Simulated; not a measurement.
# Zr2Ho2Se6, r2SCAN +U: a self-consistent calculation at fixed positions

Program: an electronic-structure code (development build), plane waves with its own PAW datasets. The cell is a known structure type with other elements put in, then strained and with its atoms displaced. It was generated, and needn't be a real material.

## Input

Lengths are in Å, energies in eV and positions fractional. Keys for the starting density, mixing and convergence are left out.

```yaml
crystal:
  lattice:
    - [3.921554, 0.028967, 0.002367]
    - [1.913637, -6.334138, 0.073452]
    - [-0.005841, 0.109595, -9.655151]
  atoms:
    - { symbol: Zr, position: [0.752541, 0.506999, 0.753848] }
    - { symbol: Zr, position: [0.253036, 0.505899, 0.218712] }
    - { symbol: Ho, position: [0.992759, 0.007293, 0.008064] }
    - { symbol: Ho, position: [0.979379, 0.012959, 0.483551] }
    - { symbol: Se, position: [0.336013, 0.30362, 0.927511] }
    - { symbol: Se, position: [0.664436, 0.699633, 0.418266] }
    - { symbol: Se, position: [0.647592, 0.71203, 0.065996] }
    - { symbol: Se, position: [0.304876, 0.301449, 0.549602] }
    - { symbol: Se, position: [0.097163, 0.82035, 0.746112] }
    - { symbol: Se, position: [0.893327, 0.177447, 0.244994] }
kpoints:
  mp_grid: { grid: [5, 3, 2], shift: [0.0, 0.0, 0.0] }
magnetization:
  spin_polarized: false
scf:
  occupations: { method: fermi_dirac }
hamiltonian:
  pseudopotentials: { kind: paw }
  xc: r2scan
  hubbard:
    projectors: all-electron-ortho-atomic
    sites: [{ species: Zr, l: d, u_eff: 1.86 }]
basis:
  ecutwfc: 500
```

## Result

- Free energy: -63927.2712 eV per cell, -6392.7271 eV per atom (its zero depends on the PAW datasets)
- Energy extrapolated to zero smearing: -63926.8722 eV per cell
- Valence electrons: 162
- k-points at the start of the run: 16
- Spin: not polarised

Electrons near each atom are the smooth valence density's integral over a sphere (radii in Å: Zr 1.40, Ho 1.40, Se 1.40). The spheres may overlap, only waves up to 11 Å⁻¹ are summed, and the values aren't ionic charges.

| Atom | Electrons |
|---|---|
| Zr 1 | 9.58 |
| Zr 2 | 9.62 |
| Ho 3 | 19.09 |
| Ho 4 | 19.06 |
| Se 5 | 15.16 |
| Se 6 | 15.10 |
| Se 7 | 15.21 |
| Se 8 | 15.15 |
| Se 9 | 15.21 |
| Se 10 | 15.37 |

Eigenvalues of the Hubbard occupation matrices (for one spin):

- Zr 1 4d: 0.19 0.21 0.25 0.28 0.31
- Zr 2 4d: 0.17 0.25 0.25 0.29 0.32

Long-wave Fourier components of the smooth valence density, as its integral over the cell times exp(-iG·r), in electrons:

| h k l | d, Å | Re | Im |
|---|---|---|---|
| 0 0 1 | 9.653 | 2.40 | -5.12 |
| 0 1 0 | 6.347 | 12.8 | -1.02 |
| 0 1 -1 | 5.359 | 2.64 | 4.63 |
| 0 1 1 | 5.249 | -4.55 | -1.33 |
| 0 0 2 | 4.827 | 25.8 | 1.80 |
| 0 1 -2 | 3.885 | 23.0 | -6.56 |
| 0 1 2 | 3.800 | 25.2 | -3.79 |
| 1 0 0 | 3.762 | 26.3 | 1.53 |
| 1 1 0 | 3.731 | 19.0 | -0.14 |
| 1 0 1 | 3.512 | 15.5 | -0.34 |
| 1 0 -1 | 3.499 | -20.9 | -1.01 |
| 1 1 -1 | 3.490 | 14.5 | 3.60 |
| 1 1 1 | 3.471 | -10.0 | -2.09 |
| 0 0 3 | 3.218 | -4.89 | -9.43 |

This state isn't known to be the ground state.
